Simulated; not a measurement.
# As3Sn4, r2SCAN0: a self-consistent calculation at fixed positions

Program: an electronic-structure code (development build), plane waves with its own PAW datasets. The cell matches entry 1010003 of the Crystallography Open Database, at 1.008 times its volume per atom.

## Input

Lengths are in Å, energies in eV and positions fractional. Keys for the starting density, mixing and convergence are left out.

```yaml
crystal:
  lattice:
    - [0.683428, -4.036395, 0.0]
    - [0.0, 2.07605, -3.528395]
    - [12.261363, 0.0, 0.0]
  atoms:
    - { symbol: As, position: [0.0, 0.0, 0.0] }
    - { symbol: Sn, position: [0.7142, 0.8571, 0.4287] }
    - { symbol: Sn, position: [0.2858, 0.1429, 0.5713] }
    - { symbol: Sn, position: [0.4286, 0.7143, 0.8571] }
    - { symbol: Sn, position: [0.5714, 0.2857, 0.1429] }
    - { symbol: As, position: [0.1428, 0.5714, 0.2858] }
    - { symbol: As, position: [0.8572, 0.4286, 0.7142] }
kpoints:
  mp_grid: { grid: [4, 3, 1], shift: [0, 0, 0] }
magnetization:
  spin_polarized: false
scf:
  occupations: { method: gaussian, width: 0.224 }
hamiltonian:
  pseudopotentials: { kind: paw }
  xc: r2scan0
basis:
  ecutwfc: 500
```

## Result

The hybrid ran on the mesh above. Its free energy and density were then corrected to a 5×5×2 mesh, by adding the change that an r2SCAN run showed between the two meshes.

- Free energy: -38744.6617 eV per cell, -5534.9517 eV per atom (its zero depends on the PAW datasets)
- Valence electrons: 101
- k-points at the start of the run: 7
- Spin: not polarised

Electrons near each atom are the smooth valence density's integral over a sphere (radii in Å: As 1.40, Sn 1.40). The spheres may overlap, only waves up to 11 Å⁻¹ are summed, and the values aren't ionic charges.

| Atom | Electrons |
|---|---|
| As 1 | 13.97 |
| Sn 2 | 12.19 |
| Sn 3 | 12.19 |
| Sn 4 | 12.06 |
| Sn 5 | 12.06 |
| As 6 | 13.95 |
| As 7 | 13.95 |

Long-wave Fourier components of the smooth valence density, as its integral over the cell times exp(-iG·r), in electrons:

| h k l | d, Å | Re | Im |
|---|---|---|---|
| 0 0 1 | 12.031 | 0.60 | 0.00 |
| 0 0 2 | 6.016 | -1.14 | 0.00 |
| 0 0 3 | 4.011 | 4.02 | 0.00 |
| 1 0 1 | 3.528 | -1.49 | 0.00 |
| 1 -1 0 | 3.528 | -1.48 | 0.00 |
| 0 1 0 | 3.528 | -1.47 | 0.00 |
| 1 0 0 | 3.479 | 4.22 | 0.00 |
| 1 -1 1 | 3.479 | 4.23 | 0.00 |
| 0 1 1 | 3.479 | 4.25 | 0.00 |
| 1 0 2 | 3.300 | 1.07 | 0.00 |
| 1 -1 -1 | 3.300 | 1.06 | 0.00 |
| 0 1 -1 | 3.300 | 1.06 | 0.00 |
| 1 0 -1 | 3.182 | 4.37 | 0.00 |
| 1 -1 2 | 3.182 | 4.39 | 0.00 |

This state isn't known to be the ground state.
